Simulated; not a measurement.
# MgEuNi2, PBE: a self-consistent calculation at fixed positions

Program: an electronic-structure code (development build), plane waves with its own PAW datasets. The cell is a known structure type with other elements put in, then strained and with its atoms displaced. It was generated, and needn't be a real material.

## Input

Lengths are in Å, energies in eV and positions fractional. Keys for the starting density, mixing and convergence are left out.

```yaml
crystal:
  lattice:
    - [0.01184, 3.187738, 3.223406]
    - [3.258581, 0.007223, 3.228022]
    - [3.262142, 3.195916, 0.003662]
  atoms:
    - { symbol: Mg, position: [0.5225, 0.487926, 0.566686] }
    - { symbol: Eu, position: [0.989621, 0.069664, 0.98423] }
    - { symbol: Ni, position: [0.235476, 0.214664, 0.30495] }
    - { symbol: Ni, position: [0.706632, 0.756732, 0.796962] }
kpoints:
  mp_grid: { grid: [5, 5, 5], shift: [0.5, 0.5, 0.5] }
magnetization:
  spin_polarized: false
scf:
  occupations: { method: fermi_dirac }
  lower_state_search: "off"
hamiltonian:
  pseudopotentials: { kind: paw }
  xc: pbe
basis:
  ecutwfc: 420
```

## Result

- Free energy: -22363.2821 eV per cell, -5590.8205 eV per atom (its zero depends on the PAW datasets)
- Energy extrapolated to zero smearing: -22362.8728 eV per cell
- Valence electrons: 63
- k-points at the start of the run: 63
- Spin: not polarised

Electrons near each atom are the smooth valence density's integral over a sphere (radii in Å: Mg 1.40, Eu 1.40, Ni 1.38). The spheres may overlap, only waves up to 11 Å⁻¹ are summed, and the values aren't ionic charges.

| Atom | Electrons |
|---|---|
| Mg 1 | 9.19 |
| Eu 2 | 15.05 |
| Ni 3 | 17.57 |
| Ni 4 | 17.56 |

Long-wave Fourier components of the smooth valence density, as its integral over the cell times exp(-iG·r), in electrons:

| h k l | d, Å | Re | Im |
|---|---|---|---|
| 1 1 1 | 3.729 | 3.62 | 0.59 |
| 0 0 1 | 3.723 | 3.52 | 4.54 |
| 0 1 0 | 3.718 | 6.47 | -5.07 |
| 1 0 0 | 3.711 | 1.00 | 1.36 |
| 0 1 1 | 3.254 | -10.8 | 0.52 |
| 1 1 0 | 3.224 | -10.3 | -11.8 |
| 1 0 1 | 3.188 | -11.4 | 1.59 |
| 1 2 1 | 2.293 | 34.0 | -6.17 |
| 1 0 -1 | 2.287 | 33.3 | 12.6 |
| 1 1 2 | 2.283 | 32.4 | -14.4 |
| 1 -1 0 | 2.272 | 34.6 | 4.15 |
| 0 1 -1 | 2.267 | 32.3 | 8.38 |
| 2 1 1 | 2.267 | 34.6 | -1.99 |
| 1 2 2 | 1.961 | 3.22 | 0.23 |

This state isn't known to be the ground state.
